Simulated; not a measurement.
# K4As4Ni2B, r2SCAN: a self-consistent calculation at fixed positions

Program: an electronic-structure code (development build), plane waves with its own PAW datasets. The cell is a crystal's, with a point defect. It was generated, and needn't be a real material.

## Input

Lengths are in Å, energies in eV and positions fractional. Keys for the starting density, mixing and convergence are left out.

```yaml
crystal:
  lattice:
    - [6.378667, -0.061308, -0.134587]
    - [3.253676, -7.112964, -0.130634]
    - [0.11704, -0.052485, -5.935046]
  atoms:
    - { symbol: K, position: [0.417315, 0.180766, 0.745887] }
    - { symbol: K, position: [0.575951, 0.834637, 0.247244] }
    - { symbol: K, position: [0.795255, 0.409298, 0.762009] }
    - { symbol: K, position: [0.228628, 0.574987, 0.243926] }
    - { symbol: As, position: [0.271834, 0.81385, 0.755842] }
    - { symbol: As, position: [0.712182, 0.234104, 0.245315] }
    - { symbol: As, position: [0.101074, 0.193583, 0.216573] }
    - { symbol: As, position: [0.922093, 0.793846, 0.729587] }
    - { symbol: Ni, position: [0.986759, 0.013326, 0.967129] }
    - { symbol: Ni, position: [0.027815, 0.003212, 0.497858] }
    - { symbol: B, position: [0.876987, 0.484056, 0.230082] }
kpoints:
  mp_grid: { grid: [3, 3, 3], shift: [0.0, 0.5, 0.0] }
magnetization:
  spin_polarized: false
scf:
  occupations: { method: fermi_dirac, width: 0.0325 }
  lower_state_search: "off"
hamiltonian:
  pseudopotentials: { kind: paw }
  xc: r2scan
basis:
  ecutwfc: 500
```

## Result

- Free energy: -37476.2019 eV per cell, -3406.9274 eV per atom (its zero depends on the PAW datasets)
- Energy extrapolated to zero smearing: -37476.1918 eV per cell
- Valence electrons: 135
- k-points at the start of the run: 14
- Spin: not polarised

Electrons near each atom are the smooth valence density's integral over a sphere (radii in Å: K 1.40, As 1.40, Ni 1.38, B 1.15). The spheres may overlap, only waves up to 11 Å⁻¹ are summed, and the values aren't ionic charges.

| Atom | Electrons |
|---|---|
| K 1 | 7.85 |
| K 2 | 7.90 |
| K 3 | 7.88 |
| K 4 | 7.90 |
| As 5 | 14.40 |
| As 6 | 14.18 |
| As 7 | 14.39 |
| As 8 | 14.18 |
| Ni 9 | 17.84 |
| Ni 10 | 17.80 |
| B 11 | 2.41 |

Long-wave Fourier components of the smooth valence density, as its integral over the cell times exp(-iG·r), in electrons:

| h k l | d, Å | Re | Im |
|---|---|---|---|
| 0 1 0 | 7.081 | 40.5 | -3.57 |
| 0 0 1 | 5.931 | 2.71 | 0.80 |
| 1 1 0 | 5.852 | 41.1 | -7.17 |
| 1 0 0 | 5.773 | 42.3 | -2.00 |
| 0 1 1 | 4.585 | -29.2 | 2.96 |
| 0 1 -1 | 4.508 | 27.8 | -12.5 |
| 1 1 1 | 4.261 | -8.89 | 2.37 |
| 1 0 1 | 4.200 | 6.51 | 7.13 |
| 1 0 -1 | 4.077 | -4.92 | -2.74 |
| 1 1 -1 | 4.076 | 9.51 | -5.47 |
| 1 2 0 | 3.827 | 14.4 | -7.15 |
| 1 -1 0 | 3.761 | 15.4 | -6.68 |
| 0 2 0 | 3.540 | -6.44 | 2.57 |
| 1 2 1 | 3.273 | -34.7 | 8.00 |

This state isn't known to be the ground state.
